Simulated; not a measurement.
# Dy2F2O8, PBE: a self-consistent calculation at fixed positions

Program: an electronic-structure code (development build), plane waves with its own PAW datasets. The cell is a known structure type with other elements put in, then strained and with its atoms displaced. It was generated, and needn't be a real material.

## Input

Lengths are in Å, energies in eV and positions fractional. Keys for the starting density, mixing and convergence are left out.

```yaml
crystal:
  lattice:
    - [-3.315748, 3.351341, 2.914612]
    - [3.314093, -3.344958, 2.90542]
    - [3.286961, 3.316171, -2.907313]
  atoms:
    - { symbol: Dy, position: [0.895969, 0.130409, 0.758325] }
    - { symbol: Dy, position: [0.098842, 0.867099, 0.237215] }
    - { symbol: F, position: [0.62251, 0.387407, 0.262459] }
    - { symbol: F, position: [0.369611, 0.657195, 0.757928] }
    - { symbol: O, position: [0.285624, 0.215506, 0.062958] }
    - { symbol: O, position: [0.209205, 0.638178, 0.932583] }
    - { symbol: O, position: [0.649567, 0.22088, 0.429972] }
    - { symbol: O, position: [0.218139, 0.287336, 0.560453] }
    - { symbol: O, position: [0.688825, 0.792899, 0.916169] }
    - { symbol: O, position: [0.780275, 0.702129, 0.42513] }
    - { symbol: O, position: [0.372462, 0.801207, 0.575417] }
    - { symbol: O, position: [0.766686, 0.358053, 0.065733] }
kpoints:
  mp_grid: { grid: [4, 4, 4], shift: [0.5, 0.0, 0.0] }
magnetization:
  spin_polarized: false
scf:
  occupations: { method: fermi_dirac }
  lower_state_search: "off"
hamiltonian:
  pseudopotentials: { kind: paw }
  xc: pbe
basis:
  ecutwfc: 420
```

## Result

- Free energy: -27327.6119 eV per cell, -2277.3010 eV per atom (its zero depends on the PAW datasets)
- Energy extrapolated to zero smearing: -27326.9881 eV per cell
- Valence electrons: 102
- k-points at the start of the run: 32
- Spin: not polarised

Electrons near each atom are the smooth valence density's integral over a sphere (radii in Å: Dy 1.40, F 0.96, O 0.95). The spheres may overlap, only waves up to 11 Å⁻¹ are summed, and the values aren't ionic charges.

| Atom | Electrons |
|---|---|
| Dy 1 | 18.23 |
| Dy 2 | 18.16 |
| F 3 | 7.02 |
| F 4 | 6.98 |
| O 5 | 5.65 |
| O 6 | 5.67 |
| O 7 | 5.58 |
| O 8 | 5.56 |
| O 9 | 5.69 |
| O 10 | 5.77 |
| O 11 | 5.65 |
| O 12 | 5.60 |

Long-wave Fourier components of the smooth valence density, as its integral over the cell times exp(-iG·r), in electrons:

| h k l | d, Å | Re | Im |
|---|---|---|---|
| 1 -1 0 | 4.711 | 2.27 | 0.02 |
| 0 0 1 | 4.671 | 1.95 | 0.46 |
| 1 0 0 | 4.389 | 10.9 | 0.46 |
| 0 1 -1 | 4.380 | -8.27 | -1.19 |
| 1 0 -1 | 4.367 | 7.58 | -0.63 |
| 0 1 0 | 4.364 | 9.10 | 0.64 |
| 1 -1 1 | 3.334 | -44.7 | -1.69 |
| 1 -1 -1 | 3.300 | 43.7 | 2.75 |
| 1 1 -1 | 2.910 | -3.30 | 1.59 |
| 2 -1 0 | 2.659 | 3.98 | -0.40 |
| 1 -2 1 | 2.655 | -2.35 | 2.62 |
| 2 -1 -1 | 2.646 | 3.46 | -0.19 |
| 1 0 1 | 2.644 | 2.26 | -1.65 |
| 1 -2 0 | 2.643 | 1.06 | 3.78 |

This state isn't known to be the ground state.
